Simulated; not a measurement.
# K4I3Br, PBE: a self-consistent calculation at fixed positions

Program: an electronic-structure code (development build), plane waves with its own PAW datasets. The cell is a known structure type with other elements put in, at an estimated volume. It was generated, and needn't be a real material.

## Input

Lengths are in Å, energies in eV and positions fractional. Keys for the starting density, mixing and convergence are left out.

```yaml
crystal:
  lattice:
    - [7.08432, 0.0, 0.0]
    - [0.0, 7.08432, 0.0]
    - [0.0, 0.0, 7.08432]
  atoms:
    - { symbol: K, position: [0.0, 0.0, 0.0] }
    - { symbol: K, position: [0.5, 0.5, 0.0] }
    - { symbol: K, position: [0.5, 0.0, 0.5] }
    - { symbol: K, position: [0.0, 0.5, 0.5] }
    - { symbol: I, position: [0.0, 0.5, 0.0] }
    - { symbol: I, position: [0.0, 0.0, 0.5] }
    - { symbol: I, position: [0.5, 0.0, 0.0] }
    - { symbol: Br, position: [0.5, 0.5, 0.5] }
kpoints:
  mp_grid: { grid: [3, 3, 3], shift: [0.5, 0.5, 0.5] }
magnetization:
  spin_polarized: false
scf:
  occupations: { method: fermi_dirac }
  lower_state_search: "off"
hamiltonian:
  pseudopotentials: { kind: paw }
  xc: pbe
basis:
  ecutwfc: 420
```

## Result

- Free energy: -31485.5088 eV per cell, -3935.6886 eV per atom (its zero depends on the PAW datasets)
- Energy extrapolated to zero smearing: -31485.5088 eV per cell
- Valence electrons: 94
- k-points at the start of the run: 4
- Spin: not polarised

Electrons near each atom are the smooth valence density's integral over a sphere (radii in Å: K 1.40, I 1.40, Br 1.40). The spheres may overlap, only waves up to 11 Å⁻¹ are summed, and the values aren't ionic charges.

| Atom | Electrons |
|---|---|
| K 1 | 7.81 |
| K 2 | 7.80 |
| K 3 | 7.80 |
| K 4 | 7.80 |
| I 5 | 15.14 |
| I 6 | 15.14 |
| I 7 | 15.14 |
| Br 8 | 6.07 |

Long-wave Fourier components of the smooth valence density, as its integral over the cell times exp(-iG·r), in electrons:

| h k l | d, Å | Re | Im |
|---|---|---|---|
| 0 0 1 | 7.084 | 9.26 | 0.00 |
| 0 1 0 | 7.084 | 9.26 | 0.00 |
| 1 0 0 | 7.084 | 9.26 | 0.00 |
| 0 1 1 | 5.009 | -8.66 | 0.00 |
| 0 1 -1 | 5.009 | -8.66 | 0.00 |
| 1 0 1 | 5.009 | -8.66 | 0.00 |
| 1 0 -1 | 5.009 | -8.66 | 0.00 |
| 1 1 0 | 5.009 | -8.66 | 0.00 |
| 1 -1 0 | 5.009 | -8.66 | 0.00 |
| 1 1 1 | 4.090 | -17.4 | 0.00 |
| 1 1 -1 | 4.090 | -17.4 | 0.00 |
| 1 -1 1 | 4.090 | -17.4 | 0.00 |
| 1 -1 -1 | 4.090 | -17.4 | 0.00 |
| 0 0 2 | 3.542 | 61.5 | 0.00 |

This state isn't known to be the ground state.
